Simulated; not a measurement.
# Ca2Sb2N2, PBE with spin-orbit coupling: a self-consistent calculation at fixed positions

Program: an electronic-structure code (development build), plane waves with its own PAW datasets. The cell is a known structure type with other elements put in, then strained and with its atoms displaced. It was generated, and needn't be a real material.

## Input

Lengths are in Å, energies in eV and positions fractional. Keys for the starting density, mixing and convergence are left out.

```yaml
crystal:
  lattice:
    - [4.358745, 0.063652, -0.097789]
    - [-2.124248, 3.648533, 0.111634]
    - [-0.178968, 0.132587, 7.790222]
  atoms:
    - { symbol: Ca, position: [0.928871, 0.01601, 0.012193] }
    - { symbol: Ca, position: [0.039411, 0.036857, 0.448829] }
    - { symbol: Sb, position: [0.408134, 0.721797, 0.744531] }
    - { symbol: Sb, position: [0.632543, 0.332563, 0.24198] }
    - { symbol: "N", position: [0.316096, 0.592221, 0.239098] }
    - { symbol: "N", position: [0.697766, 0.334146, 0.727341] }
kpoints:
  mp_grid: { grid: [5, 5, 3], shift: [0.5, 0.5, 0.0] }
magnetization:
  noncollinear: true
  spin_orbit: true
scf:
  occupations: { method: cold, width: 0.0962 }
hamiltonian:
  pseudopotentials: { kind: paw_fr }
  xc: pbe
basis:
  ecutwfc: 420
```

## Result

- Free energy: -17373.5962 eV per cell, -2895.5994 eV per atom (its zero depends on the PAW datasets)
- Energy extrapolated to zero smearing: -17373.5962 eV per cell
- Valence electrons: 60
- k-points at the start of the run: 38
- Spin: spinor wavefunctions, with every site's spin moment under 0.01 μB

Electrons near each atom are the smooth valence density's integral over a sphere (radii in Å: Ca 1.40, Sb 1.40, N 1.02). The spheres may overlap, only waves up to 11 Å⁻¹ are summed, and the values aren't ionic charges.

| Atom | Electrons |
|---|---|
| Ca 1 | 8.52 |
| Ca 2 | 8.52 |
| Sb 3 | 13.08 |
| Sb 4 | 13.33 |
| N 5 | 4.56 |
| N 6 | 4.46 |

Long-wave Fourier components of the smooth valence density, as its integral over the cell times exp(-iG·r), in electrons:

| h k l | d, Å | Re | Im |
|---|---|---|---|
| 0 0 1 | 7.781 | 0.30 | -3.57 |
| 0 0 2 | 3.890 | -16.7 | -0.41 |
| 1 0 0 | 3.798 | -6.46 | 3.47 |
| 1 -1 0 | 3.697 | 1.48 | 3.90 |
| 0 1 0 | 3.678 | 0.47 | -2.23 |
| 1 0 -1 | 3.443 | -5.53 | 7.65 |
| 1 -1 -1 | 3.415 | 11.4 | 8.16 |
| 1 0 1 | 3.384 | 5.21 | 0.34 |
| 0 1 1 | 3.371 | -13.0 | 2.53 |
| 0 1 -1 | 3.281 | 13.3 | -1.32 |
| 1 -1 1 | 3.268 | -11.6 | -1.67 |
| 1 -1 -2 | 2.759 | 16.8 | -1.51 |
| 1 0 -2 | 2.748 | 21.3 | -4.06 |
| 0 1 2 | 2.720 | 18.5 | 2.02 |

This state isn't known to be the ground state.
